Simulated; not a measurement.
# Au2Ba2S8B2, a composed functional: a self-consistent calculation at fixed positions

Program: an electronic-structure code (development build), plane waves with its own PAW datasets. The cell is a known structure type with other elements put in, at an estimated volume, with no exact symmetry. It was generated, and needn't be a real material.

## Input

Lengths are in Å, energies in eV and positions fractional. Keys for the starting density, mixing and convergence are left out.

```yaml
crystal:
  lattice:
    - [-0.00848193, 6.11251252, 0.06843934]
    - [7.57204772, -3.06643346, 0.10791642]
    - [1.39493117, -0.08320377, -7.12675895]
  atoms:
    - { symbol: Au, position: [0.4422, 0.910037, 0.245914] }
    - { symbol: Au, position: [0.559478, 0.10041, 0.763626] }
    - { symbol: Ba, position: [0.819124, 0.634314, 0.703732] }
    - { symbol: Ba, position: [0.187815, 0.373862, 0.312244] }
    - { symbol: S, position: [0.33563, 0.679095, 0.550899] }
    - { symbol: S, position: [0.658452, 0.317998, 0.46348] }
    - { symbol: S, position: [0.982624, 0.930638, 0.32611] }
    - { symbol: S, position: [0.023834, 0.074329, 0.678333] }
    - { symbol: S, position: [0.59947, 0.71261, 0.057812] }
    - { symbol: S, position: [0.886554, 0.270896, 0.939672] }
    - { symbol: S, position: [0.406475, 0.283433, 0.938998] }
    - { symbol: S, position: [0.124372, 0.732753, 0.069893] }
    - { symbol: B, position: [0.884123, 0.791633, 0.154162] }
    - { symbol: B, position: [0.104657, 0.190628, 0.858232] }
kpoints:
  mp_grid: { grid: [3, 3, 3], shift: [0.5, 0.0, 0.5] }
magnetization:
  spin_polarized: false
scf:
  occupations: { method: gaussian, width: 0.1391 }
  lower_state_search: "off"
hamiltonian:
  pseudopotentials: { kind: paw }
  xc: { exchange: pbe, correlation: lyp }
basis:
  ecutwfc: 420
```

## Result

- Free energy: -45703.0918 eV per cell, -3264.5066 eV per atom (its zero depends on the PAW datasets)
- Energy extrapolated to zero smearing: -45703.0396 eV per cell
- Valence electrons: 112
- k-points at the start of the run: 14
- Spin: not polarised

Electrons near each atom are the smooth valence density's integral over a sphere (radii in Å: Au 1.40, Ba 1.40, S 1.32, B 1.15). The spheres may overlap, only waves up to 11 Å⁻¹ are summed, and the values aren't ionic charges.

| Atom | Electrons |
|---|---|
| Au 1 | 17.62 |
| Au 2 | 17.67 |
| Ba 3 | 7.35 |
| Ba 4 | 7.35 |
| S 5 | 5.19 |
| S 6 | 5.21 |
| S 7 | 5.45 |
| S 8 | 5.54 |
| S 9 | 5.47 |
| S 10 | 5.47 |
| S 11 | 5.43 |
| S 12 | 5.47 |
| B 13 | 3.39 |
| B 14 | 3.46 |

Long-wave Fourier components of the smooth valence density, as its integral over the cell times exp(-iG·r), in electrons:

| h k l | d, Å | Re | Im |
|---|---|---|---|
| 0 1 0 | 7.454 | 20.7 | -0.75 |
| 0 0 1 | 7.150 | 3.95 | 0.42 |
| 0 1 1 | 5.676 | 23.4 | -0.81 |
| 1 0 0 | 5.657 | -17.8 | -0.22 |
| 1 -1 0 | 5.652 | -18.8 | -1.06 |
| 0 1 -1 | 4.763 | -17.3 | 0.35 |
| 1 -1 -1 | 4.634 | -11.2 | -0.92 |
| 1 0 1 | 4.537 | -17.8 | 1.07 |
| 1 0 -1 | 4.343 | 14.7 | 0.80 |
| 1 -1 1 | 4.258 | 10.2 | -0.10 |
| 1 1 0 | 3.858 | -11.4 | 0.71 |
| 1 -2 0 | 3.853 | -16.7 | -1.42 |
| 0 2 0 | 3.727 | -6.95 | -1.17 |
| 1 -2 -1 | 3.625 | -17.3 | -2.12 |

This state isn't known to be the ground state.
